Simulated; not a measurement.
# S8La4Cd2, r2SCAN: a self-consistent calculation at fixed positions

Program: an electronic-structure code (development build), plane waves with its own PAW datasets. The cell is a known structure type with other elements put in, at an estimated volume, with no exact symmetry. It was generated, and needn't be a real material.

## Input

Lengths are in Å, energies in eV and positions fractional. Keys for the starting density, mixing and convergence are left out.

```yaml
crystal:
  lattice:
    - [0.19374824, 5.81275689, 5.98223893]
    - [6.29509135, 0.14474059, 6.03124758]
    - [6.13184588, 5.69851907, 0.30798606]
  atoms:
    - { symbol: S, position: [0.365281, 0.382111, 0.378716] }
    - { symbol: S, position: [0.369671, 0.884992, 0.876918] }
    - { symbol: S, position: [0.368494, 0.379636, 0.884098] }
    - { symbol: S, position: [0.857085, 0.388276, 0.869065] }
    - { symbol: S, position: [0.859937, 0.396326, 0.380757] }
    - { symbol: S, position: [0.860733, 0.880096, 0.866294] }
    - { symbol: S, position: [0.407529, 0.877126, 0.354207] }
    - { symbol: S, position: [0.86616, 0.867644, 0.392194] }
    - { symbol: La, position: [0.627927, 0.603397, 0.664221] }
    - { symbol: La, position: [0.1044, 0.626794, 0.625713] }
    - { symbol: La, position: [0.639967, 0.610298, 0.136571] }
    - { symbol: La, position: [0.609172, 0.138535, 0.620854] }
    - { symbol: Cd, position: [0.010689, 0.995388, 0.006952] }
    - { symbol: Cd, position: [0.246874, 0.248471, 0.261195] }
kpoints:
  mp_grid: { grid: [3, 3, 3], shift: [0.5, 0.5, 0.5] }
magnetization:
  spin_polarized: false
scf:
  occupations: { method: fermi_dirac }
  lower_state_search: "off"
hamiltonian:
  pseudopotentials: { kind: paw }
  xc: r2scan
basis:
  ecutwfc: 500
```

## Result

- Free energy: -48866.6743 eV per cell, -3490.4767 eV per atom (its zero depends on the PAW datasets)
- Energy extrapolated to zero smearing: -48866.6741 eV per cell
- Valence electrons: 132
- k-points at the start of the run: 14
- Spin: not polarised

Electrons near each atom are the smooth valence density's integral over a sphere (radii in Å: S 1.32, La 1.40, Cd 1.40). The spheres may overlap, only waves up to 11 Å⁻¹ are summed, and the values aren't ionic charges.

| Atom | Electrons |
|---|---|
| S 1 | 5.39 |
| S 2 | 5.40 |
| S 3 | 5.39 |
| S 4 | 5.52 |
| S 5 | 5.42 |
| S 6 | 5.34 |
| S 7 | 5.30 |
| S 8 | 5.42 |
| La 9 | 8.23 |
| La 10 | 8.13 |
| La 11 | 8.17 |
| La 12 | 8.13 |
| Cd 13 | 18.61 |
| Cd 14 | 18.65 |

Long-wave Fourier components of the smooth valence density, as the integral over the cell of the density times exp(-iG·r), in electrons:

| h k l | d, Å | Re | Im |
|---|---|---|---|
| 1 1 1 | 7.031 | 8.31 | 3.68 |
| 0 1 0 | 6.794 | 3.70 | -6.40 |
| 1 0 0 | 6.744 | 5.60 | -4.90 |
| 0 0 1 | 6.559 | 5.69 | -5.90 |
| 0 1 1 | 6.108 | 0.41 | 0.81 |
| 1 1 0 | 5.841 | -2.41 | -1.13 |
| 1 0 1 | 5.679 | -2.09 | -1.00 |
| 1 2 1 | 4.353 | 31.9 | -1.45 |
| 1 1 2 | 4.166 | 31.8 | 0.78 |
| 2 1 1 | 4.166 | 31.4 | -4.84 |
| 1 -1 0 | 4.153 | 31.8 | -5.60 |
| 1 0 -1 | 4.101 | 31.1 | -0.17 |
| 0 1 -1 | 3.984 | 30.8 | 3.55 |
| 1 2 2 | 3.725 | 20.0 | -26.0 |

This state isn't known to be the ground state.
